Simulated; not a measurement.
# Sr2Cl3S, PBE: a self-consistent calculation at fixed positions

Program: an electronic-structure code (development build), plane waves with its own PAW datasets. The cell is a crystal's, with a point defect. It was generated, and needn't be a real material.

## Input

Lengths are in Å, energies in eV and positions fractional. Keys for the starting density, mixing and convergence are left out.

```yaml
crystal:
  lattice:
    - [-3.408631, -0.006771, 3.424532]
    - [3.43903, -0.017872, 3.454931]
    - [-0.011102, 6.839407, -0.024643]
  atoms:
    - { symbol: Sr, position: [0.051623, 0.044986, 0.995412] }
    - { symbol: Sr, position: [0.509795, 0.531614, 0.551497] }
    - { symbol: Cl, position: [0.026939, 0.502361, 0.247083] }
    - { symbol: S, position: [0.529665, 0.948216, 0.721896] }
    - { symbol: Cl, position: [0.008989, 0.476419, 0.754003] }
    - { symbol: Cl, position: [0.554451, 0.989619, 0.23421] }
kpoints:
  mp_grid: { grid: [4, 4, 3], shift: [0.0, 0.5, 0.0] }
magnetization:
  spin_polarized: false
scf:
  occupations: { method: fermi_dirac }
  lower_state_search: "off"
hamiltonian:
  pseudopotentials: { kind: paw }
  xc: pbe
basis:
  ecutwfc: 420
```

## Result

- Free energy: -11239.2758 eV per cell, -1873.2126 eV per atom (its zero depends on the PAW datasets)
- Energy extrapolated to zero smearing: -11239.1982 eV per cell
- Valence electrons: 47
- k-points at the start of the run: 24
- Spin: not polarised

Electrons near each atom are the smooth valence density's integral over a sphere (radii in Å: Sr 1.40, Cl 1.28, S 1.32). The spheres may overlap, only waves up to 11 Å⁻¹ are summed, and the values aren't ionic charges.

| Atom | Electrons |
|---|---|
| Sr 1 | 8.05 |
| Sr 2 | 8.23 |
| Cl 3 | 6.25 |
| S 4 | 5.33 |
| Cl 5 | 6.30 |
| Cl 6 | 6.19 |

Long-wave Fourier components of the smooth valence density, as its integral over the cell times exp(-iG·r), in electrons:

| h k l | d, Å | Re | Im |
|---|---|---|---|
| 0 0 1 | 6.839 | 0.36 | 1.74 |
| 0 1 0 | 4.875 | -1.35 | 0.50 |
| 1 0 0 | 4.832 | 0.94 | -0.37 |
| 0 1 -1 | 3.983 | 11.6 | -0.24 |
| 0 1 1 | 3.956 | 10.6 | -5.80 |
| 1 0 -1 | 3.951 | 11.6 | -1.30 |
| 1 0 1 | 3.941 | 12.2 | -3.23 |
| 1 1 0 | 3.440 | -6.02 | -3.43 |
| 1 -1 0 | 3.424 | -4.28 | 5.31 |
| 0 0 2 | 3.420 | -5.99 | -4.92 |
| 1 1 -1 | 3.082 | -3.43 | -3.76 |
| 1 -1 1 | 3.066 | -0.12 | 1.75 |
| 1 1 1 | 3.064 | 2.38 | 0.93 |
| 1 -1 -1 | 3.058 | 0.47 | -3.52 |

This state isn't known to be the ground state.
